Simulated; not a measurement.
# Sr2SbMnO6, PBE: a self-consistent calculation at fixed positions

Program: an electronic-structure code (development build), plane waves with its own PAW datasets. The cell is strained, with displaced atoms. It was generated, and needn't be a real material.

## Input

Lengths are in Å, energies in eV and positions fractional. Keys for the starting density, mixing and convergence are left out.

```yaml
crystal:
  lattice:
    - [-0.061268, 5.490863, -0.032225]
    - [5.715617, -0.061268, -0.030252]
    - [2.849179, 2.738237, -4.138994]
  atoms:
    - { symbol: Sr, position: [0.256804, 0.774722, 0.483971] }
    - { symbol: Sr, position: [0.744377, 0.250766, 0.489066] }
    - { symbol: Sb, position: [0.982112, 0.985733, 0.011463] }
    - { symbol: Mn, position: [0.486926, 0.487884, 0.01644] }
    - { symbol: O, position: [0.768739, 0.769858, 0.464604] }
    - { symbol: O, position: [0.237656, 0.230948, 0.527293] }
    - { symbol: O, position: [0.256945, 0.263238, 0.957827] }
    - { symbol: O, position: [0.245079, 0.79318, 0.951767] }
    - { symbol: O, position: [0.780546, 0.787334, 0.957687] }
    - { symbol: O, position: [0.785665, 0.260921, 0.965414] }
kpoints:
  mp_grid: { grid: [4, 4, 5], shift: [0.0, 0.0, 0.0] }
magnetization:
  spin_polarized: false
scf:
  occupations: { method: fermi_dirac }
  lower_state_search: "off"
hamiltonian:
  pseudopotentials: { kind: paw }
  xc: pbe
basis:
  ecutwfc: 420
```

## Result

- Free energy: -20878.9882 eV per cell, -2087.8988 eV per atom (its zero depends on the PAW datasets)
- Energy extrapolated to zero smearing: -20878.8337 eV per cell
- Valence electrons: 86
- k-points at the start of the run: 42
- Spin: not polarised

Electrons near each atom are the smooth valence density's integral over a sphere (radii in Å: Sr 1.40, Sb 1.40, Mn 1.40, O 0.95). The spheres may overlap, only waves up to 11 Å⁻¹ are summed, and the values aren't ionic charges.

| Atom | Electrons |
|---|---|
| Sr 1 | 8.02 |
| Sr 2 | 8.02 |
| Sb 3 | 14.93 |
| Mn 4 | 14.38 |
| O 5 | 5.76 |
| O 6 | 5.70 |
| O 7 | 5.71 |
| O 8 | 5.78 |
| O 9 | 5.83 |
| O 10 | 5.74 |

Long-wave Fourier components of the smooth valence density, as the integral over the cell of the density times exp(-iG·r), in electrons:

| h k l | d, Å | Re | Im |
|---|---|---|---|
| 0 1 1 | 4.715 | 0.37 | 0.71 |
| 0 1 0 | 4.667 | 3.17 | -0.35 |
| 1 0 1 | 4.589 | 2.88 | 1.16 |
| 1 0 0 | 4.540 | 1.54 | -0.02 |
| 0 0 1 | 4.107 | 20.0 | 2.13 |
| 1 -1 0 | 4.003 | 20.8 | -1.14 |
| 1 1 1 | 3.916 | 20.4 | 2.07 |
| 1 -1 1 | 2.868 | 18.7 | -0.25 |
| 1 -1 -1 | 2.865 | 18.4 | 1.90 |
| 0 2 1 | 2.857 | 18.3 | 2.09 |
| 1 1 2 | 2.857 | 18.4 | 0.46 |
| 1 1 0 | 2.812 | 18.0 | 2.85 |
| 2 0 1 | 2.745 | 17.9 | 1.55 |
| 0 1 2 | 2.480 | -2.71 | 1.03 |

This state isn't known to be the ground state. Spin polarisation was switched off, and a magnetic state may lie much lower.
